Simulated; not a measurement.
# Na2Hg2, r2SCAN: a self-consistent calculation at fixed positions

Program: an electronic-structure code (development build), plane waves with its own PAW datasets. The cell is a known structure type with other elements put in, at an estimated volume. It was generated, and needn't be a real material.

## Input

Lengths are in Å, energies in eV and positions fractional. Keys for the starting density, mixing and convergence are left out.

```yaml
crystal:
  lattice:
    - [0.0, 3.662705, 3.662705]
    - [3.662705, 0.0, 3.662705]
    - [3.662705, 3.662705, 0.0]
  atoms:
    - { symbol: Na, position: [0.125, 0.125, 0.125] }
    - { symbol: Na, position: [0.875, 0.875, 0.875] }
    - { symbol: Hg, position: [0.375, 0.375, 0.375] }
    - { symbol: Hg, position: [0.625, 0.625, 0.625] }
kpoints:
  mp_grid: { grid: [4, 4, 4], shift: [0.0, 0.0, 0.0] }
magnetization:
  spin_polarized: false
scf:
  occupations: { method: fermi_dirac }
  lower_state_search: "off"
hamiltonian:
  pseudopotentials: { kind: paw }
  xc: r2scan
basis:
  ecutwfc: 500
```

## Result

- Free energy: -30633.9583 eV per cell, -7658.4896 eV per atom (its zero depends on the PAW datasets)
- Energy extrapolated to zero smearing: -30633.9290 eV per cell
- Valence electrons: 58
- k-points at the start of the run: 8
- Spin: not polarised

Electrons near each atom are the smooth valence density's integral over a sphere (radii in Å: Na 1.40, Hg 1.40). The spheres may overlap, only waves up to 11 Å⁻¹ are summed, and the values aren't ionic charges.

| Atom | Electrons |
|---|---|
| Na 1 | 8.26 |
| Na 2 | 8.26 |
| Hg 3 | 18.56 |
| Hg 4 | 18.56 |

Long-wave Fourier components of the smooth valence density, as the integral over the cell of the density times exp(-iG·r), in electrons:

| h k l | d, Å | Re | Im |
|---|---|---|---|
| 0 0 1 | 4.229 | -11.6 | 0.00 |
| 0 1 0 | 4.229 | -11.6 | 0.00 |
| 1 0 0 | 4.229 | -11.6 | 0.00 |
| 1 1 1 | 4.229 | 11.6 | 0.00 |
| 0 1 -1 | 2.590 | 34.1 | 0.00 |
| 1 0 -1 | 2.590 | 34.1 | 0.00 |
| 1 1 2 | 2.590 | -34.1 | 0.00 |
| 1 2 1 | 2.590 | -34.1 | 0.00 |
| 1 -1 0 | 2.590 | 34.1 | 0.00 |
| 2 1 1 | 2.590 | -34.1 | 0.00 |
| 0 1 2 | 2.209 | 4.58 | 0.00 |
| 0 2 1 | 2.209 | 4.58 | 0.00 |
| 1 0 2 | 2.209 | 4.58 | 0.00 |
| 1 -1 1 | 2.209 | -4.58 | 0.00 |

This state isn't known to be the ground state.
